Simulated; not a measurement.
# La2O2Os2, B3LYP: a self-consistent calculation at fixed positions

Program: an electronic-structure code (development build), plane waves with its own PAW datasets. The cell is a known structure type with other elements put in, at an estimated volume. It was generated, and needn't be a real material.

## Input

Lengths are in Å, energies in eV and positions fractional. Keys for the starting density, mixing and convergence are left out.

```yaml
crystal:
  lattice:
    - [3.796161, 0.0, 0.0]
    - [0.0, 3.796161, 0.0]
    - [0.0, 0.0, 6.739674]
  atoms:
    - { symbol: La, position: [0.0, 0.5, 0.164], spin: 0.0 }
    - { symbol: La, position: [0.5, 0.0, 0.836], spin: 0.0 }
    - { symbol: O, position: [0.0, 0.0, 0.0], spin: 0.0 }
    - { symbol: O, position: [0.5, 0.5, 0.0], spin: 0.0 }
    - { symbol: Os, position: [0.0, 0.5, 0.635], spin: 2.0 }
    - { symbol: Os, position: [0.5, 0.0, 0.365], spin: 2.0 }
kpoints:
  mp_grid: { grid: [5, 5, 3], shift: [0, 0, 0] }
magnetization:
  spin_polarized: true
scf:
  occupations: { method: fermi_dirac }
hamiltonian:
  pseudopotentials: { kind: paw }
  xc: b3lyp
basis:
  ecutwfc: 420
```

## Result

- Free energy: -36460.4837 eV per cell, -6076.7473 eV per atom (its zero depends on the PAW datasets)
- Energy extrapolated to zero smearing: -36460.4733 eV per cell
- Valence electrons: 66
- k-points at the start of the run: 12
- Spin: collinear
- Total spin moment of the cell: about 5.5 μB

Electrons near each atom are the smooth valence density's integral over a sphere (radii in Å: La 1.40, O 0.95, Os 1.40). The spheres may overlap, only waves up to 11 Å⁻¹ are summed, and the values aren't ionic charges. The spin moments are the program's own, from other spheres that don't overlap.

| Atom | Electrons | Spin moment, μB |
|---|---|---|
| La 1 | 8.75 | 0.06 |
| La 2 | 8.75 | 0.06 |
| O 3 | 5.94 | 0.09 |
| O 4 | 5.94 | 0.09 |
| Os 5 | 14.61 | 2.23 |
| Os 6 | 14.61 | 2.23 |

Long-wave Fourier components of the smooth valence density, as its integral over the cell times exp(-iG·r), in electrons:

| h k l | d, Å | Re | Im |
|---|---|---|---|
| 0 0 1 | 6.740 | 1.63 | 0.00 |
| 0 0 2 | 3.370 | 2.74 | 0.00 |
| 0 1 1 | 3.308 | 0.00 | -6.75 |
| 0 1 -1 | 3.308 | 0.00 | 6.75 |
| 1 0 1 | 3.308 | 0.00 | 6.75 |
| 1 0 -1 | 3.308 | 0.00 | -6.75 |
| 1 1 0 | 2.684 | -14.4 | 0.00 |
| 1 -1 0 | 2.684 | -14.4 | 0.00 |
| 0 1 2 | 2.520 | 0.00 | 19.8 |
| 0 1 -2 | 2.520 | 0.00 | -19.8 |
| 1 0 2 | 2.520 | 0.00 | -19.8 |
| 1 0 -2 | 2.520 | 0.00 | 19.8 |
| 1 1 1 | 2.494 | 14.8 | 0.00 |
| 1 1 -1 | 2.494 | 14.8 | 0.00 |

This state isn't known to be the ground state.
